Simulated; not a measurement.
# Br4Rb2Ga2Pd, PBE with spin-orbit coupling: a self-consistent calculation at fixed positions

Program: an electronic-structure code (development build), plane waves with its own PAW datasets. The cell is a known structure type with other elements put in, then strained and with its atoms displaced. It was generated, and needn't be a real material.

## Input

Lengths are in Å, energies in eV and positions fractional. Keys for the starting density, mixing and convergence are left out.

```yaml
crystal:
  lattice:
    - [-3.895145, 3.922006, 4.231786]
    - [3.983185, -3.717659, 4.123379]
    - [3.838808, 3.661322, -4.041321]
  atoms:
    - { symbol: Br, position: [0.207204, 0.202415, 0.405097] }
    - { symbol: Br, position: [0.206994, 0.799001, 0.002614] }
    - { symbol: Br, position: [0.796267, 0.789011, 0.58175] }
    - { symbol: Br, position: [0.808704, 0.214565, 0.010595] }
    - { symbol: Rb, position: [0.242068, 0.737956, 0.497246] }
    - { symbol: Rb, position: [0.746031, 0.250202, 0.497269] }
    - { symbol: Ga, position: [0.340401, 0.344286, 0.992569] }
    - { symbol: Ga, position: [0.65224, 0.655729, 0.002264] }
    - { symbol: Pd, position: [0.998626, 0.998797, 0.997637] }
kpoints:
  mp_grid: { grid: [3, 3, 4], shift: [0.0, 0.0, 0.0] }
magnetization:
  noncollinear: true
  spin_orbit: true
scf:
  occupations: { method: fermi_dirac }
hamiltonian:
  pseudopotentials: { kind: paw_fr }
  xc: pbe
basis:
  ecutwfc: 420
```

## Result

- Free energy: -32214.9452 eV per cell, -3579.4384 eV per atom (its zero depends on the PAW datasets)
- Energy extrapolated to zero smearing: -32214.8945 eV per cell
- Valence electrons: 90
- k-points at the start of the run: 19
- Spin: spinor wavefunctions, with every site's spin moment under 0.01 μB

Electrons near each atom are the smooth valence density's integral over a sphere (radii in Å: Br 1.40, Rb 1.40, Ga 1.40, Pd 1.40). The spheres may overlap, only waves up to 11 Å⁻¹ are summed, and the values aren't ionic charges.

| Atom | Electrons |
|---|---|
| Br 1 | 6.36 |
| Br 2 | 6.32 |
| Br 3 | 6.30 |
| Br 4 | 6.33 |
| Rb 5 | 7.47 |
| Rb 6 | 7.46 |
| Ga 7 | 11.67 |
| Ga 8 | 11.67 |
| Pd 9 | 18.12 |

Long-wave Fourier components of the smooth valence density, as its integral over the cell times exp(-iG·r), in electrons:

| h k l | d, Å | Re | Im |
|---|---|---|---|
| 0 1 0 | 5.769 | 8.28 | 0.06 |
| 1 0 0 | 5.754 | 9.66 | -0.35 |
| 1 0 -1 | 5.646 | 8.35 | -0.37 |
| 1 -1 0 | 5.484 | 26.5 | 0.19 |
| 0 1 -1 | 5.475 | 8.93 | 0.07 |
| 0 0 1 | 5.400 | 26.2 | -0.46 |
| 1 1 -1 | 4.173 | 13.3 | -1.37 |
| 1 -1 -1 | 3.910 | 30.8 | 0.08 |
| 1 -1 1 | 3.788 | 30.8 | 1.50 |
| 1 1 0 | 3.385 | 15.9 | 0.02 |
| 2 0 -1 | 3.355 | 16.6 | 0.27 |
| 0 2 -1 | 3.288 | 16.0 | 0.98 |
| 0 1 1 | 3.239 | -0.64 | -0.33 |
| 2 -1 -1 | 3.229 | -2.08 | -0.47 |

This state isn't known to be the ground state.
